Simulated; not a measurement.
# Co2Cl4, PBE +U: a self-consistent calculation at fixed positions

Program: an electronic-structure code (development build), plane waves with its own PAW datasets. The cell is a known structure type with other elements put in, at an estimated volume. It was generated, and needn't be a real material.

## Input

Lengths are in Å, energies in eV and positions fractional. Keys for the starting density, mixing and convergence are left out.

```yaml
crystal:
  lattice:
    - [5.81477857, 0.0, 0.0]
    - [0.0, 5.81477857, 0.0]
    - [0.0, 0.0, 3.82235444]
  atoms:
    - { symbol: Co, position: [0.0, 0.0, 0.0], spin: 3.0 }
    - { symbol: Co, position: [0.5, 0.5, 0.5], spin: -3.0 }
    - { symbol: Cl, position: [0.304, 0.304, 0.0] }
    - { symbol: Cl, position: [0.696, 0.696, 0.0] }
    - { symbol: Cl, position: [0.804, 0.196, 0.5] }
    - { symbol: Cl, position: [0.196, 0.804, 0.5] }
kpoints:
  mp_grid: { grid: [3, 3, 5], shift: [0.5, 0.5, 0.5] }
magnetization:
  spin_polarized: true
scf:
  occupations: { method: fermi_dirac }
hamiltonian:
  pseudopotentials: { kind: paw }
  xc: pbe
  hubbard:
    projectors: all-electron-ortho-atomic
    sites: [{ species: Co, l: d, u_eff: 4.83 }]
basis:
  ecutwfc: 420
```

## Result

- Free energy: -14571.6150 eV per cell, -2428.6025 eV per atom (its zero depends on the PAW datasets)
- Energy extrapolated to zero smearing: -14571.6150 eV per cell
- Valence electrons: 62
- k-points at the start of the run: 12
- Spin: collinear
- Total spin moment of the cell: about 0.0 μB

Electrons near each atom are the smooth valence density's integral over a sphere (radii in Å: Co 1.39, Cl 1.28). The spheres may overlap, only waves up to 11 Å⁻¹ are summed, and the values aren't ionic charges. The spin moments are the program's own, from other spheres that don't overlap.

| Atom | Electrons | Spin moment, μB |
|---|---|---|
| Co 1 | 15.90 | 2.69 |
| Co 2 | 15.90 | -2.69 |
| Cl 3 | 6.25 | -0.02 |
| Cl 4 | 6.25 | -0.02 |
| Cl 5 | 6.25 | 0.02 |
| Cl 6 | 6.25 | 0.02 |

Long-wave Fourier components of the smooth valence density, as its integral over the cell times exp(-iG·r), in electrons:

| h k l | d, Å | Re | Im |
|---|---|---|---|
| 1 1 0 | 4.112 | 30.0 | 0.00 |
| 1 -1 0 | 4.112 | 30.0 | 0.00 |
| 0 1 1 | 3.194 | 20.3 | 0.00 |
| 0 1 -1 | 3.194 | 20.3 | 0.00 |
| 1 0 1 | 3.194 | 20.3 | 0.00 |
| 1 0 -1 | 3.194 | 20.3 | 0.00 |
| 0 2 0 | 2.907 | 14.1 | 0.00 |
| 2 0 0 | 2.907 | 14.1 | 0.00 |
| 1 1 1 | 2.800 | -11.2 | 0.00 |
| 1 1 -1 | 2.800 | -11.2 | 0.00 |
| 1 -1 1 | 2.800 | 11.2 | 0.00 |
| 1 -1 -1 | 2.800 | 11.2 | 0.00 |
| 1 2 0 | 2.600 | 6.59 | 0.00 |
| 1 -2 0 | 2.600 | -6.59 | 0.00 |

This state isn't known to be the ground state.
